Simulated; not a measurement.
# Cu3NbS4, r2SCAN: a self-consistent calculation at fixed positions

Program: an electronic-structure code (development build), plane waves with its own PAW datasets. The cell matches entry 2206580 of the Crystallography Open Database, at 1.015 times its volume per atom.

## Input

Lengths are in Å, energies in eV and positions fractional. Keys for the starting density, mixing and convergence are left out.

```yaml
crystal:
  lattice:
    - [5.52788437, 0.0, 0.0]
    - [0.0, 5.52788437, 0.0]
    - [0.0, 0.0, 5.52788437]
  atoms:
    - { symbol: Cu, position: [0.5, 0.0, 0.0] }
    - { symbol: Cu, position: [0.0, 0.5, 0.0] }
    - { symbol: Cu, position: [0.0, 0.0, 0.5] }
    - { symbol: Nb, position: [0.0, 0.0, 0.0] }
    - { symbol: S, position: [0.2426, 0.2426, 0.2426] }
    - { symbol: S, position: [0.2426, 0.7574, 0.7574] }
    - { symbol: S, position: [0.7574, 0.7574, 0.2426] }
    - { symbol: S, position: [0.7574, 0.2426, 0.7574] }
kpoints:
  mp_grid: { grid: [3, 3, 3], shift: [0.5, 0.5, 0.5] }
magnetization:
  spin_polarized: true
scf:
  occupations: { method: fermi_dirac }
hamiltonian:
  pseudopotentials: { kind: paw }
  xc: r2scan
total_charge: 1
basis:
  ecutwfc: 500
```

## Result

- Free energy: -28092.8275 eV per cell, -3511.6034 eV per atom (its zero depends on the PAW datasets)
- Energy extrapolated to zero smearing: -28092.7499 eV per cell
- Valence electrons: 93
- k-points at the start of the run: 4
- Spin: collinear, with every site's spin moment under 0.01 μB

Electrons near each atom are the smooth valence density's integral over a sphere (radii in Å: Cu 1.40, Nb 1.40, S 1.32). The spheres may overlap, only waves up to 11 Å⁻¹ are summed, and the values aren't ionic charges.

| Atom | Electrons |
|---|---|
| Cu 1 | 18.59 |
| Cu 2 | 18.59 |
| Cu 3 | 18.59 |
| Nb 4 | 11.66 |
| S 5 | 5.37 |
| S 6 | 5.37 |
| S 7 | 5.37 |
| S 8 | 5.37 |

Long-wave Fourier components of the smooth valence density, as its integral over the cell times exp(-iG·r), in electrons:

| h k l | d, Å | Re | Im |
|---|---|---|---|
| 0 0 1 | 5.528 | 28.5 | 0.00 |
| 0 1 0 | 5.528 | 28.5 | 0.00 |
| 1 0 0 | 5.528 | 28.5 | 0.00 |
| 0 1 1 | 3.909 | -7.39 | 0.00 |
| 0 1 -1 | 3.909 | -7.39 | 0.00 |
| 1 0 1 | 3.909 | -7.39 | 0.00 |
| 1 0 -1 | 3.909 | -7.39 | 0.00 |
| 1 1 0 | 3.909 | -7.39 | 0.00 |
| 1 -1 0 | 3.909 | -7.39 | 0.00 |
| 1 1 1 | 3.192 | -37.6 | 11.4 |
| 1 1 -1 | 3.192 | -37.6 | -11.4 |
| 1 -1 1 | 3.192 | -37.6 | -11.4 |
| 1 -1 -1 | 3.192 | -37.6 | 11.4 |
| 0 0 2 | 2.764 | 39.4 | 0.00 |

This state isn't known to be the ground state.
